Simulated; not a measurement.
# GeN, PBE: a self-consistent calculation at fixed positions

Program: an electronic-structure code (development build), plane waves with its own PAW datasets. The system is an isolated atom, molecule or cluster in a periodic box.

## Input

Lengths are in Å, energies in eV and positions fractional. Keys for the starting density, mixing and convergence are left out.

```yaml
crystal:
  lattice:
    - [10.480583, 0.0, 0.0]
    - [0.0, 11.57456, 0.0]
    - [0.0, 0.0, 12.402074]
  atoms:
    - { symbol: Ge, position: [0.425588, 0.578272, 0.64726] }
    - { symbol: "N", position: [0.478245, 0.475072, 0.741931] }
kpoints:
  mp_grid: { grid: [1, 1, 1], shift: [0.0, 0.0, 0.0] }
magnetization:
  spin_polarized: false
scf:
  occupations: { method: gaussian, width: 0.294 }
  lower_state_search: "off"
hamiltonian:
  pseudopotentials: { kind: paw }
  xc: pbe
basis:
  ecutwfc: 420
```

## Result

- Free energy: -4674.1274 eV per cell, -2337.0637 eV per atom (its zero depends on the PAW datasets)
- Energy extrapolated to zero smearing: -4673.9721 eV per cell
- Valence electrons: 19
- k-points at the start of the run: 1
- Spin: not polarised

Electrons near each atom are the smooth valence density's integral over a sphere (radii in Å: Ge 1.40, N 1.02). The spheres may overlap, only waves up to 11 Å⁻¹ are summed, and the values aren't ionic charges.

| Atom | Electrons |
|---|---|
| Ge 1 | 12.98 |
| N 2 | 4.50 |

Long-wave Fourier components of the smooth valence density, as its integral over the cell times exp(-iG·r), in electrons:

| h k l | d, Å | Re | Im |
|---|---|---|---|
| 0 0 1 | 12.402 | -8.25 | 15.8 |
| 0 1 0 | 11.575 | -16.8 | 5.44 |
| 1 0 0 | 10.481 | -16.8 | -6.63 |
| 0 1 1 | 8.462 | 3.01 | -17.7 |
| 0 1 -1 | 8.462 | 11.1 | 10.4 |
| 1 0 1 | 8.005 | 12.4 | -10.5 |
| 1 0 -1 | 8.005 | 1.85 | 17.6 |
| 1 1 0 | 7.769 | 17.5 | 1.12 |
| 1 -1 0 | 7.769 | 12.3 | 10.3 |
| 1 1 1 | 6.584 | -8.89 | 14.7 |
| 1 1 -1 | 6.584 | -6.59 | -14.4 |
| 1 -1 1 | 6.584 | -12.5 | 4.37 |
| 1 -1 -1 | 6.584 | 3.52 | -16.7 |
| 0 0 2 | 6.201 | -8.10 | -12.3 |

This state isn't known to be the ground state.
